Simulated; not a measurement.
# Dy2Cl4, r2SCAN +U: a self-consistent calculation at fixed positions

Program: an electronic-structure code (development build), plane waves with its own PAW datasets. The cell is a known structure type with other elements put in, at an estimated volume. It was generated, and needn't be a real material.

## Input

Lengths are in Å, energies in eV and positions fractional. Keys for the starting density, mixing and convergence are left out.

```yaml
crystal:
  lattice:
    - [3.26983827, 3.26983827, 0.0]
    - [-3.26983827, 3.26983827, 0.0]
    - [0.0, 0.0, 6.53967653]
  atoms:
    - { symbol: Dy, position: [0.0, 0.0, 0.0], spin: 4.0 }
    - { symbol: Dy, position: [0.5, 0.5, 0.5], spin: -4.0 }
    - { symbol: Cl, position: [0.5, 0.0, 0.25] }
    - { symbol: Cl, position: [0.0, 0.5, 0.75] }
    - { symbol: Cl, position: [0.5, 0.0, 0.75] }
    - { symbol: Cl, position: [0.0, 0.5, 0.25] }
kpoints:
  mp_grid: { grid: [4, 4, 3], shift: [0.0, 0.0, 0.0] }
magnetization:
  spin_polarized: true
scf:
  occupations: { method: fermi_dirac }
hamiltonian:
  pseudopotentials: { kind: paw }
  xc: r2scan
  hubbard:
    projectors: all-electron-ortho-atomic
    sites: [{ species: Dy, l: f, u_eff: 5.81 }]
basis:
  ecutwfc: 500
```

## Result

- Free energy: -25584.8294 eV per cell, -4264.1382 eV per atom (its zero depends on the PAW datasets)
- Energy extrapolated to zero smearing: -25584.8294 eV per cell
- Valence electrons: 68
- k-points at the start of the run: 26 (the crystal's symmetry wasn't imposed)
- Spin: collinear
- Total spin moment of the cell: about 0.0 μB

Electrons near each atom are the smooth valence density's integral over a sphere (radii in Å: Dy 1.40, Cl 1.28). The spheres may overlap, only waves up to 11 Å⁻¹ are summed, and the values aren't ionic charges. The spin moments are the program's own, from other spheres that don't overlap.

| Atom | Electrons | Spin moment, μB |
|---|---|---|
| Dy 1 | 17.97 | 3.99 |
| Dy 2 | 17.97 | -3.99 |
| Cl 3 | 6.34 | 0.00 |
| Cl 4 | 6.34 | 0.00 |
| Cl 5 | 6.34 | 0.00 |
| Cl 6 | 6.34 | 0.00 |

Long-wave Fourier components of the smooth valence density, as the integral over the cell of the density times exp(-iG·r), in electrons:

| h k l | d, Å | Re | Im |
|---|---|---|---|
| 0 1 1 | 3.776 | 29.4 | 0.00 |
| 0 1 -1 | 3.776 | 29.4 | 0.00 |
| 1 0 1 | 3.776 | 29.4 | 0.00 |
| 1 0 -1 | 3.776 | 29.4 | 0.00 |
| 1 1 0 | 3.270 | 11.2 | 0.00 |
| 1 -1 0 | 3.270 | 11.2 | 0.00 |
| 0 0 2 | 3.270 | 11.2 | 0.00 |
| 0 2 0 | 2.312 | 29.5 | 0.00 |
| 2 0 0 | 2.312 | 29.5 | 0.00 |
| 1 1 2 | 2.312 | 29.5 | 0.00 |
| 1 1 -2 | 2.312 | 29.5 | 0.00 |
| 1 -1 2 | 2.312 | 29.5 | 0.00 |
| 1 -1 -2 | 2.312 | 29.5 | 0.00 |
| 1 2 1 | 1.972 | 17.4 | 0.00 |

This state isn't known to be the ground state. An open f shell has many self-consistent states, and a run often ends in a higher one.
